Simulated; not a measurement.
# InPd2Tb, PBE +U: a self-consistent calculation at fixed positions

Program: an electronic-structure code (development build), plane waves with its own PAW datasets. The cell is disordered. It was generated, and needn't be a real material.

## Input

Lengths are in Å, energies in eV and positions fractional. Keys for the starting density, mixing and convergence are left out.

```yaml
crystal:
  lattice:
    - [4.404354, -0.596516, 0.892955]
    - [0.020374, 4.404204, -0.233526]
    - [-0.328632, 0.196259, 4.169172]
  atoms:
    - { symbol: In, position: [0.819478, 0.942863, 0.98391] }
    - { symbol: Pd, position: [0.345089, 0.542933, 0.959632] }
    - { symbol: Pd, position: [0.836439, 0.447465, 0.314204] }
    - { symbol: Tb, position: [0.276734, 0.034756, 0.428176] }
kpoints:
  mp_grid: { grid: [4, 4, 4], shift: [0.0, 0.5, 0.0] }
magnetization:
  spin_polarized: false
scf:
  occupations: { method: fermi_dirac }
hamiltonian:
  pseudopotentials: { kind: paw }
  xc: pbe
  hubbard:
    projectors: all-electron-ortho-atomic
    sites:
      - { species: Pd, l: d, u: 3.44, j: 0.93 }
      - { species: Tb, l: f, u: 5.84, j: 0.84 }
basis:
  ecutwfc: 420
```

## Result

- Free energy: -29481.4165 eV per cell, -7370.3541 eV per atom (its zero depends on the PAW datasets)
- Energy extrapolated to zero smearing: -29481.3367 eV per cell
- Valence electrons: 68
- k-points at the start of the run: 32
- Spin: not polarised

Electrons near each atom are the smooth valence density's integral over a sphere (radii in Å: In 1.40, Pd 1.40, Tb 1.40). The spheres may overlap, only waves up to 11 Å⁻¹ are summed, and the values aren't ionic charges.

| Atom | Electrons |
|---|---|
| In 1 | 11.72 |
| Pd 2 | 17.38 |
| Pd 3 | 17.44 |
| Tb 4 | 16.82 |

Eigenvalues of the Hubbard occupation matrices (for one spin):

- Pd 2 4d: 0.93 0.93 0.95 0.95 0.96
- Pd 3 4d: 0.93 0.94 0.95 0.95 0.97
- Tb 4 4f: 0.04 0.04 0.05 1.00 1.00 1.00 1.00

Long-wave Fourier components of the smooth valence density, as its integral over the cell times exp(-iG·r), in electrons:

| h k l | d, Å | Re | Im |
|---|---|---|---|
| 1 0 0 | 4.461 | 1.08 | -5.00 |
| 0 1 0 | 4.368 | -4.57 | -0.53 |
| 0 0 1 | 4.159 | 5.01 | -14.8 |
| 1 -1 0 | 3.361 | 0.86 | -2.77 |
| 1 0 1 | 3.231 | 2.28 | -2.43 |
| 0 1 1 | 3.027 | -15.4 | 12.6 |
| 0 1 -1 | 2.998 | -4.00 | 6.27 |
| 1 1 0 | 2.926 | 2.70 | -6.98 |
| 1 0 -1 | 2.883 | -9.49 | 9.39 |
| 1 -1 1 | 2.721 | -3.04 | 35.5 |
| 1 -1 -1 | 2.519 | 23.1 | 16.9 |
| 1 1 1 | 2.490 | -3.08 | 29.7 |
| 1 1 -1 | 2.307 | 24.7 | 17.3 |
| 2 0 0 | 2.231 | -18.9 | 22.8 |

This state isn't known to be the ground state.
